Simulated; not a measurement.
# KAs4O6I, PBE: a self-consistent calculation at fixed positions

Program: an electronic-structure code (development build), plane waves with its own PAW datasets. The cell is a crystal's, with a point defect. It was generated, and needn't be a real material.

## Input

Lengths are in Å, energies in eV and positions fractional. Keys for the starting density, mixing and convergence are left out.

```yaml
crystal:
  lattice:
    - [5.45427, 0.017921, 0.023018]
    - [-2.711615, 4.683563, -0.033898]
    - [0.03921, -0.044039, 9.398753]
  atoms:
    - { symbol: K, position: [0.005115, 0.991956, 0.494093] }
    - { symbol: As, position: [0.329409, 0.671895, 0.209299] }
    - { symbol: As, position: [0.664108, 0.322718, 0.205088] }
    - { symbol: As, position: [0.33682, 0.683812, 0.788023] }
    - { symbol: As, position: [0.702274, 0.351131, 0.801921] }
    - { symbol: O, position: [0.518026, 0.003501, 0.319078] }
    - { symbol: O, position: [0.514322, 0.503535, 0.304253] }
    - { symbol: O, position: [0.001234, 0.499052, 0.319115] }
    - { symbol: O, position: [0.018714, 0.504766, 0.686423] }
    - { symbol: O, position: [0.499033, 0.499978, 0.678414] }
    - { symbol: O, position: [0.500477, 0.006361, 0.689368] }
    - { symbol: I, position: [0.99204, 0.996928, 0.998531] }
kpoints:
  mp_grid: { grid: [4, 4, 2], shift: [0.5, 0.5, 0.0] }
magnetization:
  spin_polarized: false
scf:
  occupations: { method: fermi_dirac }
  lower_state_search: "off"
hamiltonian:
  pseudopotentials: { kind: paw }
  xc: pbe
basis:
  ecutwfc: 420
```

## Result

- Free energy: -31879.7211 eV per cell, -2656.6434 eV per atom (its zero depends on the PAW datasets)
- Energy extrapolated to zero smearing: -31879.7211 eV per cell
- Valence electrons: 122
- k-points at the start of the run: 16
- Spin: not polarised

Electrons near each atom are the smooth valence density's integral over a sphere (radii in Å: K 1.40, As 1.40, O 0.95, I 1.40). The spheres may overlap, only waves up to 11 Å⁻¹ are summed, and the values aren't ionic charges.

| Atom | Electrons |
|---|---|
| K 1 | 7.77 |
| As 2 | 14.57 |
| As 3 | 14.69 |
| As 4 | 14.94 |
| As 5 | 14.28 |
| O 6 | 5.70 |
| O 7 | 5.72 |
| O 8 | 5.67 |
| O 9 | 5.75 |
| O 10 | 5.59 |
| O 11 | 5.71 |
| I 12 | 15.09 |

Long-wave Fourier components of the smooth valence density, as the integral over the cell of the density times exp(-iG·r), in electrons:

| h k l | d, Å | Re | Im |
|---|---|---|---|
| 0 0 1 | 9.398 | 9.26 | -0.30 |
| 1 0 0 | 4.729 | -12.6 | 1.82 |
| 1 -1 0 | 4.702 | -18.0 | 0.53 |
| 0 0 2 | 4.699 | -43.0 | 1.07 |
| 0 1 0 | 4.692 | -13.9 | 1.70 |
| 1 0 1 | 4.229 | 4.98 | 4.02 |
| 1 -1 1 | 4.225 | 2.86 | -1.49 |
| 1 0 -1 | 4.220 | 4.20 | 0.14 |
| 0 1 -1 | 4.214 | 5.81 | -0.03 |
| 1 -1 -1 | 4.185 | 3.89 | 0.95 |
| 0 1 1 | 4.182 | 2.66 | -1.53 |
| 1 -1 2 | 3.344 | 43.4 | -2.89 |
| 1 0 2 | 3.338 | 36.7 | 2.84 |
| 0 1 -2 | 3.336 | 39.7 | -2.01 |

This state isn't known to be the ground state.
